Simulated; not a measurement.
# BaGd2FeO5, PBE: a self-consistent calculation at fixed positions

Program: an electronic-structure code (development build), plane waves with its own PAW datasets. The cell is a known structure type with other elements put in, then strained and with its atoms displaced. It was generated, and needn't be a real material.

## Input

Lengths are in Å, energies in eV and positions fractional. Keys for the starting density, mixing and convergence are left out.

```yaml
crystal:
  lattice:
    - [-0.04649, 6.113314, -0.04517]
    - [3.830642, -0.029909, 0.011394]
    - [1.874516, 3.086487, -5.957829]
  atoms:
    - { symbol: Ba, position: [0.991847, 0.917503, 0.023304] }
    - { symbol: Gd, position: [0.684194, 0.255224, 0.578618] }
    - { symbol: Gd, position: [0.259082, 0.774469, 0.457709] }
    - { symbol: Fe, position: [0.479197, 0.543538, 0.997785] }
    - { symbol: O, position: [0.450032, 0.99169, 0.013702] }
    - { symbol: O, position: [0.106735, 0.327342, 0.29801] }
    - { symbol: O, position: [0.589772, 0.358421, 0.308334] }
    - { symbol: O, position: [0.891371, 0.679785, 0.721871] }
    - { symbol: O, position: [0.429228, 0.667945, 0.696265] }
kpoints:
  mp_grid: { grid: [4, 5, 3], shift: [0.5, 0.5, 0.0] }
magnetization:
  spin_polarized: false
scf:
  occupations: { method: fermi_dirac }
  lower_state_search: "off"
hamiltonian:
  pseudopotentials: { kind: paw }
  xc: pbe
basis:
  ecutwfc: 420
```

## Result

- Free energy: -31926.5027 eV per cell, -3547.3892 eV per atom (its zero depends on the PAW datasets)
- Energy extrapolated to zero smearing: -31925.6457 eV per cell
- Valence electrons: 92
- k-points at the start of the run: 30
- Spin: not polarised

Electrons near each atom are the smooth valence density's integral over a sphere (radii in Å: Ba 1.40, Gd 1.40, Fe 1.40, O 0.95). The spheres may overlap, only waves up to 11 Å⁻¹ are summed, and the values aren't ionic charges.

| Atom | Electrons |
|---|---|
| Ba 1 | 7.37 |
| Gd 2 | 15.97 |
| Gd 3 | 15.93 |
| Fe 4 | 15.95 |
| O 5 | 5.69 |
| O 6 | 5.57 |
| O 7 | 5.60 |
| O 8 | 5.60 |
| O 9 | 5.64 |

Long-wave Fourier components of the smooth valence density, as its integral over the cell times exp(-iG·r), in electrons:

| h k l | d, Å | Re | Im |
|---|---|---|---|
| 0 0 1 | 5.940 | -7.44 | 2.06 |
| 1 0 1 | 5.468 | -17.3 | -4.36 |
| 1 0 0 | 5.403 | -20.3 | -3.78 |
| 0 1 0 | 3.652 | -11.7 | 6.39 |
| 0 1 1 | 3.639 | -8.76 | 4.40 |
| 1 0 2 | 3.346 | -1.57 | -4.02 |
| 1 0 -1 | 3.301 | 2.95 | 1.67 |
| 1 -1 0 | 3.268 | -8.73 | -4.27 |
| 1 1 1 | 3.224 | -12.4 | -0.59 |
| 2 0 1 | 3.056 | 21.0 | 12.1 |
| 0 0 2 | 2.970 | 18.9 | -3.65 |
| 1 -1 1 | 2.879 | 27.6 | 4.69 |
| 1 -1 -1 | 2.848 | 24.1 | 7.69 |
| 1 1 2 | 2.837 | 27.7 | -3.62 |

This state isn't known to be the ground state.
